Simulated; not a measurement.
# CoCl2, PBE0: a self-consistent calculation at fixed positions

Program: an electronic-structure code (development build), plane waves with its own PAW datasets. The cell is strained, with displaced atoms. It was generated, and needn't be a real material.

## Input

Lengths are in Å, energies in eV and positions fractional. Keys for the starting density, mixing and convergence are left out.

```yaml
crystal:
  lattice:
    - [1.775062, 3.010521, -0.057664]
    - [-1.807156, 3.029051, -0.010957]
    - [-1.87303, 0.950907, 5.795049]
  atoms:
    - { symbol: Co, position: [0.017182, 0.04737, 0.945466], spin: 3.0 }
    - { symbol: Cl, position: [0.257352, 0.559571, 0.732069], spin: 0.0 }
    - { symbol: Cl, position: [0.824484, 0.539357, 0.231691], spin: 0.0 }
kpoints:
  mp_grid: { grid: [4, 4, 2], shift: [0, 0, 0] }
magnetization:
  spin_polarized: true
scf:
  occupations: { method: cold, width: 0.0222 }
hamiltonian:
  pseudopotentials: { kind: paw }
  xc: pbe0
basis:
  ecutwfc: 420
```

## Result

The hybrid ran on the mesh above. Its free energy and density were then corrected to a 6×6×3 mesh, by adding the change that a PBE run showed between the two meshes.

- Free energy: -7288.4284 eV per cell, -2429.4761 eV per atom (its zero depends on the PAW datasets)
- Valence electrons: 31
- k-points at the start of the run: 20
- Spin: collinear
- Total spin moment of the cell: about 3.0 μB

Electrons near each atom are the smooth valence density's integral over a sphere (radii in Å: Co 1.39, Cl 1.28). The spheres may overlap, only waves up to 11 Å⁻¹ are summed, and the values aren't ionic charges. The spin moments are the program's own, from other spheres that don't overlap.

| Atom | Electrons | Spin moment, μB |
|---|---|---|
| Co 1 | 16.01 | 2.67 |
| Cl 2 | 6.32 | 0.11 |
| Cl 3 | 6.22 | 0.10 |

Long-wave Fourier components of the smooth valence density, as its integral over the cell times exp(-iG·r), in electrons:

| h k l | d, Å | Re | Im |
|---|---|---|---|
| 0 0 1 | 5.780 | 14.4 | 5.03 |
| 0 1 1 | 3.053 | 12.0 | 0.66 |
| 1 0 0 | 3.001 | 13.7 | -1.70 |
| 1 1 0 | 2.986 | 10.5 | -4.30 |
| 1 0 -1 | 2.922 | 4.86 | -2.94 |
| 0 1 0 | 2.905 | 5.29 | -1.52 |
| 0 0 2 | 2.890 | 2.98 | 6.28 |
| 1 1 1 | 2.831 | 6.30 | 2.08 |
| 0 1 2 | 2.532 | 15.7 | 3.87 |
| 1 1 -1 | 2.505 | 12.2 | -10.8 |
| 1 0 1 | 2.464 | 15.6 | 1.93 |
| 1 0 -2 | 2.337 | 6.65 | -7.21 |
| 0 1 -1 | 2.296 | 8.71 | -6.44 |
| 1 1 2 | 2.252 | 10.6 | 2.77 |

This state isn't known to be the ground state.
